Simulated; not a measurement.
# La2Fe2As2O2, PBE: a self-consistent calculation at fixed positions

Program: an electronic-structure code (development build), plane waves with its own PAW datasets. The cell is a slab in vacuum. It was generated, and needn't be a real material.

## Input

Lengths are in Å, energies in eV and positions fractional. Keys for the starting density, mixing and convergence are left out.

```yaml
crystal:
  lattice:
    - [3.987265, 0.0, 0.0]
    - [-0.059746, -4.026, 0.0]
    - [0.0, 0.0, 18.95592]
  atoms:
    - { symbol: La, position: [0.24617, 0.749884, 0.091537], spin: 0.0 }
    - { symbol: La, position: [0.784357, 0.239807, 0.415637], spin: 0.0 }
    - { symbol: Fe, position: [0.765839, 0.732309, 0.258962], spin: 4.0 }
    - { symbol: Fe, position: [0.275416, 0.236855, 0.252145], spin: 4.0 }
    - { symbol: As, position: [0.269222, 0.725097, 0.322305], spin: 0.0 }
    - { symbol: As, position: [0.775735, 0.23933, 0.189525], spin: 0.0 }
    - { symbol: O, position: [0.738653, 0.748087, 0.028974], spin: 0.0 }
    - { symbol: O, position: [0.240391, 0.244608, 0.03069], spin: 0.0 }
kpoints:
  mp_grid: { grid: [5, 5, 1], shift: [0.5, 0.5, 0.0] }
magnetization:
  spin_polarized: true
scf:
  occupations: { method: methfessel_paxton, width: 0.0946 }
hamiltonian:
  pseudopotentials: { kind: paw }
  xc: pbe
basis:
  ecutwfc: 420
```

## Result

- Free energy: -32308.8980 eV per cell, -4038.6123 eV per atom (its zero depends on the PAW datasets)
- Energy extrapolated to zero smearing: -32308.8986 eV per cell
- Valence electrons: 96
- k-points at the start of the run: 13
- Spin: collinear
- Total spin moment of the cell: about 1.4 μB

Electrons near each atom are the smooth valence density's integral over a sphere (radii in Å: La 1.40, Fe 1.40, As 1.40, O 0.95). The spheres may overlap, only waves up to 11 Å⁻¹ are summed, and the values aren't ionic charges. The spin moments are the program's own, from other spheres that don't overlap.

| Atom | Electrons | Spin moment, μB |
|---|---|---|
| La 1 | 8.38 | -0.01 |
| La 2 | 8.14 | 0.02 |
| Fe 3 | 15.88 | -1.72 |
| Fe 4 | 15.88 | 1.64 |
| As 5 | 14.38 | 0.00 |
| As 6 | 14.37 | 0.00 |
| O 7 | 5.43 | 0.70 |
| O 8 | 5.43 | 0.69 |

Long-wave Fourier components of the smooth valence density, as the integral over the cell of the density times exp(-iG·r), in electrons:

| h k l | d, Å | Re | Im |
|---|---|---|---|
| 0 0 1 | 18.956 | 9.53 | -72.1 |
| 0 0 2 | 9.478 | -30.2 | -0.91 |
| 0 0 3 | 6.319 | 12.7 | 14.9 |
| 0 0 4 | 4.739 | 24.2 | -10.0 |
| 0 1 0 | 4.026 | -0.95 | 0.08 |
| 1 0 0 | 3.987 | 1.01 | -0.37 |
| 0 1 1 | 3.938 | 0.69 | 0.90 |
| 0 1 -1 | 3.938 | 1.23 | -1.26 |
| 1 0 1 | 3.901 | 0.23 | -1.16 |
| 1 0 -1 | 3.901 | 0.37 | -0.37 |
| 0 0 5 | 3.791 | 3.15 | -26.1 |
| 0 1 2 | 3.706 | -6.96 | -0.60 |
| 0 1 -2 | 3.706 | 9.26 | 2.99 |
| 1 0 2 | 3.675 | 6.64 | -2.32 |

This state isn't known to be the ground state.
